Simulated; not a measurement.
# Ca2Ni2Ge2H2, r2SCAN: a self-consistent calculation at fixed positions

Program: an electronic-structure code (development build), plane waves with its own PAW datasets. The cell is strained, with displaced atoms. It was generated, and needn't be a real material.

## Input

Lengths are in Å, energies in eV and positions fractional. Keys for the starting density, mixing and convergence are left out.

```yaml
crystal:
  lattice:
    - [3.967092, -0.000471, -0.052225]
    - [-0.000471, 4.007422, 0.04735]
    - [-0.101324, 0.091867, 7.671564]
  atoms:
    - { symbol: Ca, position: [0.301781, 0.320916, 0.139374] }
    - { symbol: Ca, position: [0.67131, 0.822242, 0.850064] }
    - { symbol: Ni, position: [0.778701, 0.252676, 0.475777] }
    - { symbol: Ni, position: [0.24472, 0.715542, 0.514438] }
    - { symbol: Ge, position: [0.264169, 0.28999, 0.632479] }
    - { symbol: Ge, position: [0.773121, 0.7669, 0.350392] }
    - { symbol: H, position: [0.732038, 0.269612, 0.981695] }
    - { symbol: H, position: [0.276567, 0.79523, 0.005469] }
kpoints:
  mp_grid: { grid: [5, 5, 3], shift: [0.5, 0.5, 0.0] }
magnetization:
  spin_polarized: false
scf:
  occupations: { method: fermi_dirac }
  lower_state_search: "off"
hamiltonian:
  pseudopotentials: { kind: paw }
  xc: r2scan
basis:
  ecutwfc: 500
```

## Result

- Free energy: -23974.3221 eV per cell, -2996.7903 eV per atom (its zero depends on the PAW datasets)
- Energy extrapolated to zero smearing: -23974.2715 eV per cell
- Valence electrons: 86
- k-points at the start of the run: 38
- Spin: not polarised

Electrons near each atom are the smooth valence density's integral over a sphere (radii in Å: Ca 1.40, Ni 1.38, Ge 1.40, H 0.66). The spheres may overlap, only waves up to 11 Å⁻¹ are summed, and the values aren't ionic charges.

| Atom | Electrons |
|---|---|
| Ca 1 | 8.49 |
| Ca 2 | 8.53 |
| Ni 3 | 18.05 |
| Ni 4 | 18.33 |
| Ge 5 | 13.78 |
| Ge 6 | 13.37 |
| H 7 | 0.70 |
| H 8 | 0.71 |

Long-wave Fourier components of the smooth valence density, as its integral over the cell times exp(-iG·r), in electrons:

| h k l | d, Å | Re | Im |
|---|---|---|---|
| 0 0 1 | 7.668 | -37.7 | -1.50 |
| 0 1 0 | 4.007 | -4.95 | -0.11 |
| 1 0 0 | 3.966 | -1.88 | -0.76 |
| 0 0 2 | 3.834 | 23.2 | 1.23 |
| 0 1 1 | 3.586 | 8.22 | 1.88 |
| 1 0 -1 | 3.561 | -17.3 | 3.90 |
| 0 1 -1 | 3.517 | 0.90 | -0.67 |
| 1 0 1 | 3.485 | 3.83 | -2.46 |
| 1 1 0 | 2.819 | 0.32 | 9.32 |
| 1 -1 0 | 2.818 | -0.69 | 10.4 |
| 0 1 2 | 2.804 | -23.7 | 5.61 |
| 1 0 -2 | 2.794 | 37.0 | -5.07 |
| 0 1 -2 | 2.738 | 16.8 | -10.4 |
| 1 0 2 | 2.721 | -29.9 | -1.04 |

This state isn't known to be the ground state.
